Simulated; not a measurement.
# F6RuSb, PBE with spin-orbit coupling: a self-consistent calculation at fixed positions

Program: an electronic-structure code (development build), plane waves with its own PAW datasets. The cell is a known structure type with other elements put in, at an estimated volume. It was generated, and needn't be a real material.

## Input

Lengths are in Å, energies in eV and positions fractional. Keys for the starting density, mixing and convergence are left out.

```yaml
crystal:
  lattice:
    - [5.209857, 0.0, 0.0]
    - [-2.531896, 4.609302, 0.0]
    - [0.068887, -2.74884, 4.922394]
  atoms:
    - { symbol: F, position: [0.2508, 0.8537, 0.7367] }
    - { symbol: F, position: [0.7492, 0.1463, 0.2633] }
    - { symbol: F, position: [0.5758, 0.4399, 0.7232] }
    - { symbol: F, position: [0.4242, 0.5601, 0.2768] }
    - { symbol: F, position: [0.8644, 0.1243, 0.7376] }
    - { symbol: F, position: [0.1356, 0.8757, 0.2624] }
    - { symbol: Ru, position: [0.0, 0.0, 0.0], spin: 2, spin_axis: [0.01222, -0.48753, 0.87302] }
    - { symbol: Sb, position: [0.5, 0.0, 0.5] }
kpoints:
  mp_grid: { grid: [4, 5, 4], shift: [0.0, 0.0, 0.0] }
magnetization:
  noncollinear: true
  spin_orbit: true
scf:
  occupations: { method: fermi_dirac }
hamiltonian:
  pseudopotentials: { kind: paw_fr }
  xc: pbe
basis:
  ecutwfc: 420
```

## Result

- Free energy: -17213.5258 eV per cell, -2151.6907 eV per atom (its zero depends on the PAW datasets)
- Energy extrapolated to zero smearing: -17213.4497 eV per cell
- Valence electrons: 73
- k-points at the start of the run: 42
- Spin: spinor wavefunctions
- Total spin moment of the cell: about (1.4, -0.6, 0.9) μB

Electrons near each atom are the smooth valence density's integral over a sphere (radii in Å: F 0.96, Ru 1.40, Sb 1.40). The spheres may overlap, only waves up to 11 Å⁻¹ are summed, and the values aren't ionic charges. The spin moments are the program's own, under a smooth weight round each atom that overlaps its neighbours', so an atom can show some of a neighbour's spin and they needn't add up to the total.

| Atom | Electrons | Spin moment (x, y, z), μB |
|---|---|---|
| F 1 | 6.74 | 0.06, -0.02, 0.03 |
| F 2 | 6.74 | 0.06, -0.02, 0.03 |
| F 3 | 6.73 | 0.04, -0.01, 0.02 |
| F 4 | 6.73 | 0.04, -0.01, 0.02 |
| F 5 | 6.74 | 0.06, -0.02, 0.04 |
| F 6 | 6.74 | 0.06, -0.02, 0.04 |
| Ru 7 | 14.75 | 1.05, -0.54, 0.70 |
| Sb 8 | 13.85 | 0.01, 0.02, -0.01 |

Long-wave Fourier components of the smooth valence density, as its integral over the cell times exp(-iG·r), in electrons:

| h k l | d, Å | Re | Im |
|---|---|---|---|
| 0 0 1 | 4.922 | -2.95 | 0.00 |
| 1 0 0 | 4.423 | -1.76 | 0.00 |
| 1 -1 0 | 4.323 | -1.26 | 0.00 |
| 0 1 -1 | 4.312 | -1.56 | 0.00 |
| 0 1 0 | 4.024 | 26.8 | 0.00 |
| 1 -1 1 | 3.824 | 25.3 | 0.00 |
| 1 0 -1 | 3.792 | 25.1 | 0.00 |
| 1 0 1 | 2.946 | 16.9 | 0.00 |
| 1 -1 -1 | 2.873 | 13.5 | 0.00 |
| 0 1 -2 | 2.791 | 13.9 | 0.00 |
| 1 1 -1 | 2.659 | 6.93 | 0.00 |
| 1 -2 1 | 2.626 | -0.43 | 0.00 |
| 2 -1 0 | 2.604 | -0.07 | 0.00 |
| 0 1 1 | 2.563 | 3.80 | 0.00 |

This state isn't known to be the ground state.
